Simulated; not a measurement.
# PtF6CaO, PBE: a self-consistent calculation at fixed positions

Program: an electronic-structure code (development build), plane waves with its own PAW datasets. The cell is a crystal's, with a point defect. It was generated, and needn't be a real material.

## Input

Lengths are in Å, energies in eV and positions fractional. Keys for the starting density, mixing and convergence are left out.

```yaml
crystal:
  lattice:
    - [5.404654, 0.02105, 0.027423]
    - [-2.684097, 4.708823, -0.035658]
    - [-2.670467, 1.538764, 5.079769]
  atoms:
    - { symbol: Pt, position: [0.004494, 0.996399, 0.00356] }
    - { symbol: F, position: [0.261352, 0.090602, 0.801623] }
    - { symbol: F, position: [0.900191, 0.349676, 0.801304] }
    - { symbol: F, position: [0.648584, 0.760856, 0.785419] }
    - { symbol: F, position: [0.751731, 0.901709, 0.194451] }
    - { symbol: F, position: [0.081835, 0.642742, 0.193253] }
    - { symbol: F, position: [0.357529, 0.226984, 0.21264] }
    - { symbol: Ca, position: [0.505686, 0.502554, 0.483535] }
    - { symbol: O, position: [0.249812, 0.725834, 0.841418] }
kpoints:
  mp_grid: { grid: [4, 4, 4], shift: [0.5, 0.5, 0.0] }
magnetization:
  spin_polarized: true
scf:
  occupations: { method: fermi_dirac }
hamiltonian:
  pseudopotentials: { kind: paw }
  xc: pbe
total_charge: 1
basis:
  ecutwfc: 420
```

## Result

- Free energy: -19756.8861 eV per cell, -2195.2096 eV per atom (its zero depends on the PAW datasets)
- Energy extrapolated to zero smearing: -19756.8425 eV per cell
- Valence electrons: 75
- k-points at the start of the run: 32
- Spin: collinear
- Total spin moment of the cell: about 2.8 μB

Electrons near each atom are the smooth valence density's integral over a sphere (radii in Å: Pt 1.40, F 0.96, Ca 1.40, O 0.95). The spheres may overlap, only waves up to 11 Å⁻¹ are summed, and the values aren't ionic charges. The spin moments are the program's own, from other spheres that don't overlap.

| Atom | Electrons | Spin moment, μB |
|---|---|---|
| Pt 1 | 17.56 | 0.06 |
| F 2 | 6.65 | 0.22 |
| F 3 | 6.66 | 0.14 |
| F 4 | 6.66 | 0.10 |
| F 5 | 6.70 | 0.03 |
| F 6 | 6.69 | 0.07 |
| F 7 | 6.70 | 0.01 |
| Ca 8 | 8.31 | 0.00 |
| O 9 | 5.00 | 1.81 |

Long-wave Fourier components of the smooth valence density, as its integral over the cell times exp(-iG·r), in electrons:

| h k l | d, Å | Re | Im |
|---|---|---|---|
| 0 0 1 | 5.100 | 21.2 | 3.30 |
| 0 1 0 | 4.521 | 9.89 | 5.47 |
| 1 0 0 | 4.503 | 8.97 | -4.28 |
| 1 -1 -1 | 4.454 | 7.36 | 4.96 |
| 1 -1 0 | 4.013 | 18.7 | -1.35 |
| 1 0 -1 | 4.001 | 21.3 | -2.80 |
| 0 1 1 | 4.000 | 20.1 | 2.63 |
| 0 1 -1 | 2.985 | 16.7 | 2.79 |
| 1 0 1 | 2.974 | 17.1 | -2.68 |
| 1 -1 -2 | 2.941 | 14.2 | 3.21 |
| 1 1 0 | 2.728 | 3.13 | 0.17 |
| 1 -2 -1 | 2.710 | 4.81 | 0.61 |
| 2 -1 -1 | 2.702 | 4.26 | 0.75 |
| 1 -1 1 | 2.576 | -0.05 | -4.39 |

This state isn't known to be the ground state.
